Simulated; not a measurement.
# Cl8F4, PBEsol: a self-consistent calculation at fixed positions

Program: an electronic-structure code (development build), plane waves with its own PAW datasets. The cell is a known structure type with other elements put in, then strained and with its atoms displaced. It was generated, and needn't be a real material.

## Input

Lengths are in Å, energies in eV and positions fractional. Keys for the starting density, mixing and convergence are left out.

```yaml
crystal:
  lattice:
    - [6.406917, 0.009408, -0.065369]
    - [0.009506, 6.622431, 0.00835]
    - [-1.121653, 0.006886, 6.542253]
  atoms:
    - { symbol: Cl, position: [0.449131, 0.752168, 0.467891] }
    - { symbol: Cl, position: [0.569682, 0.234017, 0.982483] }
    - { symbol: Cl, position: [0.537099, 0.176275, 0.503837] }
    - { symbol: Cl, position: [0.377351, 0.795194, 0.995199] }
    - { symbol: F, position: [0.274275, 0.005354, 0.198958] }
    - { symbol: F, position: [0.729193, 0.50362, 0.314176] }
    - { symbol: F, position: [0.738861, 0.959444, 0.784395] }
    - { symbol: F, position: [0.271347, 0.46289, 0.732278] }
    - { symbol: Cl, position: [0.126324, 0.29905, 0.308466] }
    - { symbol: Cl, position: [0.926399, 0.810404, 0.200579] }
    - { symbol: Cl, position: [0.913587, 0.670759, 0.679152] }
    - { symbol: Cl, position: [0.106924, 0.165706, 0.799876] }
kpoints:
  mp_grid: { grid: [3, 3, 3], shift: [0.5, 0.0, 0.5] }
magnetization:
  spin_polarized: false
scf:
  occupations: { method: gaussian, width: 0.0581 }
  lower_state_search: "off"
hamiltonian:
  pseudopotentials: { kind: paw }
  xc: pbesol
basis:
  ecutwfc: 420
```

## Result

- Free energy: -11668.7228 eV per cell, -972.3936 eV per atom (its zero depends on the PAW datasets)
- Energy extrapolated to zero smearing: -11668.6988 eV per cell
- Valence electrons: 84
- k-points at the start of the run: 14
- Spin: not polarised

Electrons near each atom are the smooth valence density's integral over a sphere (radii in Å: Cl 1.28, F 0.96). The spheres may overlap, only waves up to 11 Å⁻¹ are summed, and the values aren't ionic charges.

| Atom | Electrons |
|---|---|
| Cl 1 | 5.77 |
| Cl 2 | 5.77 |
| Cl 3 | 5.74 |
| Cl 4 | 5.79 |
| F 5 | 6.44 |
| F 6 | 6.39 |
| F 7 | 6.41 |
| F 8 | 6.41 |
| Cl 9 | 5.78 |
| Cl 10 | 5.78 |
| Cl 11 | 5.74 |
| Cl 12 | 5.76 |

Long-wave Fourier components of the smooth valence density, as its integral over the cell times exp(-iG·r), in electrons:

| h k l | d, Å | Re | Im |
|---|---|---|---|
| 0 1 0 | 6.622 | 5.47 | 0.44 |
| 0 0 1 | 6.530 | -0.77 | 0.23 |
| 1 0 0 | 6.304 | -4.98 | -4.15 |
| 1 0 -1 | 5.005 | 2.04 | -4.18 |
| 0 1 1 | 4.656 | 10.5 | -0.58 |
| 0 1 -1 | 4.644 | 7.40 | -0.12 |
| 1 1 0 | 4.574 | -8.68 | 0.54 |
| 1 -1 0 | 4.558 | 2.83 | -3.44 |
| 1 0 1 | 4.177 | -0.13 | -2.68 |
| 1 1 -1 | 3.994 | 24.4 | 3.07 |
| 1 -1 -1 | 3.992 | 16.6 | -3.06 |
| 1 1 1 | 3.539 | -14.1 | -1.04 |
| 1 -1 1 | 3.527 | -18.2 | 0.86 |
| 0 2 0 | 3.311 | -1.67 | 1.30 |

This state isn't known to be the ground state.
